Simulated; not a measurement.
# Gd2Se8Ce2Si2, a composed functional: a self-consistent calculation at fixed positions

Program: an electronic-structure code (development build), plane waves with its own PAW datasets. The cell is a known structure type with other elements put in, at an estimated volume. It was generated, and needn't be a real material.

## Input

Lengths are in Å, energies in eV and positions fractional. Keys for the starting density, mixing and convergence are left out.

```yaml
crystal:
  lattice:
    - [6.678057, 0.0, 0.0]
    - [0.0, 6.750377, 0.0]
    - [-2.67723, 0.0, 8.475088]
  atoms:
    - { symbol: Gd, position: [0.7217, 0.25, 0.9329] }
    - { symbol: Gd, position: [0.2783, 0.75, 0.0671] }
    - { symbol: Se, position: [0.0005, 0.9982, 0.2732] }
    - { symbol: Se, position: [0.9995, 0.4982, 0.7268] }
    - { symbol: Se, position: [0.9995, 0.0018, 0.7268] }
    - { symbol: Se, position: [0.0005, 0.5018, 0.2732] }
    - { symbol: Ce, position: [0.76945, 0.25, 0.44972] }
    - { symbol: Ce, position: [0.23055, 0.75, 0.55028] }
    - { symbol: Si, position: [0.212, 0.25, 0.3124] }
    - { symbol: Si, position: [0.788, 0.75, 0.6876] }
    - { symbol: Se, position: [0.4082, 0.25, 0.1634] }
    - { symbol: Se, position: [0.5918, 0.75, 0.8366] }
    - { symbol: Se, position: [0.3908, 0.25, 0.5621] }
    - { symbol: Se, position: [0.6092, 0.75, 0.4379] }
kpoints:
  mp_grid: { grid: [3, 3, 2], shift: [0.0, 0.0, 0.0] }
magnetization:
  spin_polarized: false
scf:
  occupations: { method: gaussian, width: 0.0354 }
  lower_state_search: "off"
hamiltonian:
  pseudopotentials: { kind: paw }
  xc: { exchange: b88, correlation: pbe }
basis:
  ecutwfc: 420
```

## Result

- Free energy: -77042.4823 eV per cell, -5503.0344 eV per atom (its zero depends on the PAW datasets)
- Energy extrapolated to zero smearing: -77042.4558 eV per cell
- Valence electrons: 196
- k-points at the start of the run: 8
- Spin: not polarised

Electrons near each atom are the smooth valence density's integral over a sphere (radii in Å: Gd 1.40, Se 1.40, Ce 1.40, Si 1.40). The spheres may overlap, only waves up to 11 Å⁻¹ are summed, and the values aren't ionic charges.

| Atom | Electrons |
|---|---|
| Gd 1 | 15.76 |
| Gd 2 | 15.76 |
| Se 3 | 15.26 |
| Se 4 | 15.26 |
| Se 5 | 15.26 |
| Se 6 | 15.26 |
| Ce 7 | 9.34 |
| Ce 8 | 9.34 |
| Si 9 | 4.35 |
| Si 10 | 4.35 |
| Se 11 | 15.27 |
| Se 12 | 15.27 |
| Se 13 | 15.22 |
| Se 14 | 15.22 |

Long-wave Fourier components of the smooth valence density, as its integral over the cell times exp(-iG·r), in electrons:

| h k l | d, Å | Re | Im |
|---|---|---|---|
| 0 0 1 | 8.475 | -13.5 | 0.00 |
| 1 0 0 | 6.368 | 9.58 | 0.00 |
| 1 0 -1 | 6.039 | 10.7 | 0.00 |
| 0 1 1 | 5.280 | -10.8 | 0.00 |
| 0 1 -1 | 5.280 | 10.8 | 0.00 |
| 1 1 0 | 4.632 | 6.40 | 0.00 |
| 1 -1 0 | 4.632 | -6.40 | 0.00 |
| 1 1 -1 | 4.501 | 11.6 | 0.00 |
| 1 -1 -1 | 4.501 | -11.6 | 0.00 |
| 1 0 1 | 4.484 | -23.1 | 0.00 |
| 0 0 2 | 4.237 | -17.3 | 0.00 |
| 1 0 -2 | 4.151 | -7.39 | 0.00 |
| 1 1 1 | 3.735 | 27.1 | 0.00 |
| 1 -1 1 | 3.735 | -27.1 | 0.00 |

A later search on this cell and these settings reached a state 24 meV per atom lower, so the state above isn't the ground state.
